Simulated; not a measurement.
# Cs2HgCl6, BLYP with spin-orbit coupling: a self-consistent calculation at fixed positions

Program: an electronic-structure code (development build), plane waves with its own PAW datasets. The cell is a known structure type with other elements put in, at an estimated volume. It was generated, and needn't be a real material.

## Input

Lengths are in Å, energies in eV and positions fractional. Keys for the starting density, mixing and convergence are left out.

```yaml
crystal:
  lattice:
    - [0.0, 5.094623, 5.094623]
    - [5.094623, 0.0, 5.094623]
    - [5.094623, 5.094623, 0.0]
  atoms:
    - { symbol: Cs, position: [0.25, 0.25, 0.25] }
    - { symbol: Cs, position: [0.75, 0.75, 0.75] }
    - { symbol: Hg, position: [0.0, 0.0, 0.0] }
    - { symbol: Cl, position: [0.77, 0.23, 0.23] }
    - { symbol: Cl, position: [0.23, 0.77, 0.23] }
    - { symbol: Cl, position: [0.23, 0.77, 0.77] }
    - { symbol: Cl, position: [0.77, 0.23, 0.77] }
    - { symbol: Cl, position: [0.23, 0.23, 0.77] }
    - { symbol: Cl, position: [0.77, 0.77, 0.23] }
kpoints:
  mp_grid: { grid: [3, 3, 3], shift: [0.0, 0.0, 0.0] }
magnetization:
  noncollinear: true
  spin_orbit: true
scf:
  occupations: { method: cold, width: 0.1363 }
hamiltonian:
  pseudopotentials: { kind: paw_fr }
  xc: blyp
basis:
  ecutwfc: 420
```

## Result

- Free energy: -31784.3393 eV per cell, -3531.5933 eV per atom (its zero depends on the PAW datasets)
- Energy extrapolated to zero smearing: -31784.3269 eV per cell
- Valence electrons: 80
- k-points at the start of the run: 4
- Spin: spinor wavefunctions, with every site's spin moment under 0.01 μB

Electrons near each atom are the smooth valence density's integral over a sphere (radii in Å: Cs 1.40, Hg 1.40, Cl 1.28). The spheres may overlap, only waves up to 11 Å⁻¹ are summed, and the values aren't ionic charges.

| Atom | Electrons |
|---|---|
| Cs 1 | 6.69 |
| Cs 2 | 6.69 |
| Hg 3 | 19.02 |
| Cl 4 | 6.24 |
| Cl 5 | 6.24 |
| Cl 6 | 6.24 |
| Cl 7 | 6.24 |
| Cl 8 | 6.24 |
| Cl 9 | 6.24 |

Long-wave Fourier components of the smooth valence density, as its integral over the cell times exp(-iG·r), in electrons:

| h k l | d, Å | Re | Im |
|---|---|---|---|
| 0 1 0 | 5.883 | 21.7 | 0.00 |
| 1 0 0 | 5.883 | 21.7 | 0.00 |
| 1 1 1 | 5.883 | 21.7 | 0.00 |
| 0 0 1 | 5.883 | 21.7 | 0.00 |
| 0 1 1 | 5.095 | 16.1 | 0.00 |
| 1 0 1 | 5.095 | 16.1 | 0.00 |
| 1 1 0 | 5.095 | 16.1 | 0.00 |
| 1 -1 0 | 3.602 | 14.0 | 0.00 |
| 1 2 1 | 3.602 | 14.0 | 0.00 |
| 2 1 1 | 3.602 | 14.0 | 0.00 |
| 0 1 -1 | 3.602 | 14.0 | 0.00 |
| 1 0 -1 | 3.602 | 14.0 | 0.00 |
| 1 1 2 | 3.602 | 14.0 | 0.00 |
| 0 2 1 | 3.072 | 11.7 | 0.00 |

This state isn't known to be the ground state.
